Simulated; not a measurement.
# PrSe, r2SCANh: a self-consistent calculation at fixed positions

Program: an electronic-structure code (development build), plane waves with its own PAW datasets. The cell is a known structure type with other elements put in, at an estimated volume. It was generated, and needn't be a real material.

## Input

Lengths are in Å, energies in eV and positions fractional. Keys for the starting density, mixing and convergence are left out.

```yaml
crystal:
  lattice:
    - [0.0, 2.923877, 2.923877]
    - [2.923877, 0.0, 2.923877]
    - [2.923877, 2.923877, 0.0]
  atoms:
    - { symbol: Pr, position: [0.0, 0.0, 0.0], spin: 2.0 }
    - { symbol: Se, position: [0.5, 0.5, 0.5] }
kpoints:
  mp_grid: { grid: [3, 3, 3], shift: [0, 0, 0] }
magnetization:
  spin_polarized: true
scf:
  occupations: { method: gaussian, width: 0.1076 }
hamiltonian:
  pseudopotentials: { kind: paw }
  xc: r2scanh
basis:
  ecutwfc: 500
```

## Result

The hybrid ran on the mesh above. Its free energy and density were then corrected to a 5×5×5 mesh, by adding the change that an r2SCAN run showed between the two meshes.

- Free energy: -12430.3144 eV per cell, -6215.1572 eV per atom (its zero depends on the PAW datasets)
- Valence electrons: 29
- Spin: collinear
- Total spin moment of the cell: about 2.6 μB

Electrons near each atom are the smooth valence density's integral over a sphere (radii in Å: Pr 1.40, Se 1.40). The spheres may overlap, only waves up to 11 Å⁻¹ are summed, and the values aren't ionic charges. The spin moments are the program's own, from other spheres that don't overlap.

| Atom | Electrons | Spin moment, μB |
|---|---|---|
| Pr 1 | 10.58 | 2.39 |
| Se 2 | 15.33 | -0.03 |

Long-wave Fourier components of the smooth valence density, as its integral over the cell times exp(-iG·r), in electrons:

| h k l | d, Å | Re | Im |
|---|---|---|---|
| 0 0 1 | 3.376 | -5.16 | 0.00 |
| 0 1 0 | 3.376 | -5.15 | 0.00 |
| 1 0 0 | 3.376 | -5.17 | 0.00 |
| 1 1 1 | 3.376 | -5.17 | 0.00 |
| 0 1 1 | 2.924 | 16.3 | 0.00 |
| 1 0 1 | 2.924 | 16.3 | 0.00 |
| 1 1 0 | 2.924 | 16.3 | 0.00 |
| 0 1 -1 | 2.067 | 10.8 | 0.00 |
| 1 0 -1 | 2.067 | 10.8 | 0.00 |
| 1 1 2 | 2.067 | 10.8 | 0.00 |
| 1 2 1 | 2.067 | 10.8 | 0.00 |
| 1 -1 0 | 2.067 | 10.8 | 0.00 |
| 2 1 1 | 2.067 | 10.8 | 0.00 |
| 0 1 2 | 1.763 | -5.13 | 0.00 |

This state isn't known to be the ground state. A hybrid can settle in a wrong state on a partly filled d or f shell, so these values are doubtful.
